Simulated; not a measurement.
# In2Si2O6B, a composed functional: a self-consistent calculation at fixed positions

Program: an electronic-structure code (development build), plane waves with its own PAW datasets. The cell is a crystal's, with a point defect. It was generated, and needn't be a real material.

## Input

Lengths are in Å, energies in eV and positions fractional. Keys for the starting density, mixing and convergence are left out.

```yaml
crystal:
  lattice:
    - [3.278276, 4.062454, -0.090744]
    - [3.302689, -4.081254, -0.095143]
    - [1.175574, -0.005336, -4.581408]
  atoms:
    - { symbol: In, position: [0.308103, 0.677671, 0.990491] }
    - { symbol: In, position: [0.685959, 0.302091, 0.98402] }
    - { symbol: Si, position: [0.218078, 0.208729, 0.607131] }
    - { symbol: Si, position: [0.785427, 0.781913, 0.407069] }
    - { symbol: O, position: [0.016126, 0.00698, 0.480932] }
    - { symbol: B, position: [0.384499, 0.403154, 0.26457] }
    - { symbol: O, position: [0.616961, 0.611748, 0.726883] }
    - { symbol: O, position: [0.377003, 0.084, 0.780137] }
    - { symbol: O, position: [0.91399, 0.619251, 0.210188] }
    - { symbol: O, position: [0.614311, 0.91767, 0.240131] }
    - { symbol: O, position: [0.072523, 0.389734, 0.786964] }
kpoints:
  mp_grid: { grid: [4, 4, 4], shift: [0.0, 0.0, 0.5] }
magnetization:
  spin_polarized: false
scf:
  occupations: { method: fermi_dirac }
  lower_state_search: "off"
hamiltonian:
  pseudopotentials: { kind: paw }
  xc: { exchange: r2scan, correlation: pbe }
basis:
  ecutwfc: 500
```

## Result

- Free energy: -16069.1089 eV per cell, -1460.8281 eV per atom (its zero depends on the PAW datasets)
- Energy extrapolated to zero smearing: -16069.0649 eV per cell
- Valence electrons: 73
- k-points at the start of the run: 32
- Spin: not polarised

Electrons near each atom are the smooth valence density's integral over a sphere (radii in Å: In 1.40, Si 1.40, O 0.95, B 1.15). The spheres may overlap, only waves up to 11 Å⁻¹ are summed, and the values aren't ionic charges.

| Atom | Electrons |
|---|---|
| In 1 | 12.07 |
| In 2 | 11.99 |
| Si 3 | 8.14 |
| Si 4 | 8.48 |
| O 5 | 6.04 |
| B 6 | 3.34 |
| O 7 | 6.04 |
| O 8 | 6.08 |
| O 9 | 5.97 |
| O 10 | 6.00 |
| O 11 | 5.97 |

Long-wave Fourier components of the smooth valence density, as its integral over the cell times exp(-iG·r), in electrons:

| h k l | d, Å | Re | Im |
|---|---|---|---|
| 0 1 0 | 5.010 | -6.19 | 1.61 |
| 1 0 0 | 4.984 | -5.56 | 1.51 |
| 0 0 1 | 4.546 | 13.7 | 4.02 |
| 1 -1 0 | 4.072 | -3.76 | -0.14 |
| 0 1 1 | 3.807 | -3.09 | -4.36 |
| 1 0 1 | 3.793 | -2.01 | -3.26 |
| 1 1 0 | 3.164 | 0.73 | -2.67 |
| 0 1 -1 | 3.051 | -18.9 | 2.87 |
| 1 0 -1 | 3.046 | -16.1 | 2.63 |
| 1 -1 -1 | 3.034 | -19.6 | -1.38 |
| 1 -1 1 | 3.032 | -17.8 | 1.69 |
| 1 1 1 | 3.016 | 19.1 | 3.12 |
| 0 2 0 | 2.505 | 0.12 | -4.47 |
| 1 -2 0 | 2.500 | 10.7 | -3.56 |

This state isn't known to be the ground state.
